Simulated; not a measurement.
# Ce12Al4, r2SCAN: a self-consistent calculation at fixed positions

Program: an electronic-structure code (development build), plane waves with its own PAW datasets. The cell is strained, with displaced atoms. It was generated, and needn't be a real material.

## Input

Lengths are in Å, energies in eV and positions fractional. Keys for the starting density, mixing and convergence are left out.

```yaml
crystal:
  lattice:
    - [12.38231309, 0.09053033, 0.09159924]
    - [0.03877587, 5.39655899, -0.01505846]
    - [0.08710115, -0.01903916, 6.8539835]
  atoms:
    - { symbol: Ce, position: [0.649636, 0.24782944, 0.48585033] }
    - { symbol: Ce, position: [0.34684826, 0.74768418, 0.5072701] }
    - { symbol: Ce, position: [0.18505084, 0.24003645, 0.03507369] }
    - { symbol: Ce, position: [0.81082014, 0.74932194, 0.95857242] }
    - { symbol: Ce, position: [0.43783227, 0.24357724, 0.78627462] }
    - { symbol: Ce, position: [0.56726622, 0.74832622, 0.20412681] }
    - { symbol: Al, position: [0.16100695, 0.25769048, 0.49739972] }
    - { symbol: Al, position: [0.84297288, 0.74893455, 0.49898477] }
    - { symbol: Ce, position: [0.93502188, 0.24656808, 0.22060672] }
    - { symbol: Ce, position: [0.06058773, 0.75361333, 0.77613164] }
    - { symbol: Al, position: [0.69041866, 0.262519, 0.94682388] }
    - { symbol: Al, position: [0.3095284, 0.74686018, 0.0382219] }
    - { symbol: Ce, position: [0.39839964, 0.24777402, 0.2507471] }
    - { symbol: Ce, position: [0.60049527, 0.7604243, 0.73319236] }
    - { symbol: Ce, position: [0.92835455, 0.24574747, 0.74512581] }
    - { symbol: Ce, position: [0.07238721, 0.77052876, 0.25536466] }
kpoints:
  mp_grid: { grid: [2, 4, 3], shift: [0.5, 0.5, 0.0] }
magnetization:
  spin_polarized: false
scf:
  occupations: { method: fermi_dirac, width: 0.0754 }
  lower_state_search: standard
hamiltonian:
  pseudopotentials: { kind: paw }
  xc: r2scan
basis:
  ecutwfc: 500
```

## Result

- Free energy: -81238.2699 eV per cell, -5077.3919 eV per atom (its zero depends on the PAW datasets)
- Energy extrapolated to zero smearing: -81237.7350 eV per cell
- Valence electrons: 156
- k-points at the start of the run: 12
- Spin: not polarised

Electrons near each atom are the smooth valence density's integral over a sphere (radii in Å: Ce 1.40, Al 1.40). The spheres may overlap, only waves up to 11 Å⁻¹ are summed, and the values aren't ionic charges.

| Atom | Electrons |
|---|---|
| Ce 1 | 9.39 |
| Ce 2 | 9.37 |
| Ce 3 | 9.46 |
| Ce 4 | 9.47 |
| Ce 5 | 9.41 |
| Ce 6 | 9.40 |
| Al 7 | 1.88 |
| Al 8 | 1.88 |
| Ce 9 | 9.42 |
| Ce 10 | 9.43 |
| Al 11 | 1.99 |
| Al 12 | 1.97 |
| Ce 13 | 9.50 |
| Ce 14 | 9.52 |
| Ce 15 | 9.45 |
| Ce 16 | 9.44 |

Long-wave Fourier components of the smooth valence density, as its integral over the cell times exp(-iG·r), in electrons:

| h k l | d, Å | Re | Im |
|---|---|---|---|
| 1 0 0 | 12.379 | -1.20 | 0.44 |
| 0 0 1 | 6.853 | 6.05 | 0.26 |
| 2 0 0 | 6.190 | 19.0 | -0.51 |
| 1 0 1 | 6.048 | 3.48 | 0.12 |
| 1 0 -1 | 5.945 | 21.9 | -0.16 |
| 0 1 0 | 5.396 | 2.94 | -0.06 |
| 1 1 0 | 4.973 | -3.42 | -0.56 |
| 1 -1 0 | 4.920 | 5.32 | -0.73 |
| 2 0 1 | 4.640 | -2.90 | 0.92 |
| 2 0 -1 | 4.548 | -2.07 | -0.33 |
| 0 1 -1 | 4.252 | 4.29 | -0.35 |
| 0 1 1 | 4.228 | -3.50 | -0.66 |
| 3 0 0 | 4.126 | 8.41 | 0.54 |
| 2 1 0 | 4.097 | 17.8 | -1.63 |

This state isn't known to be the ground state.
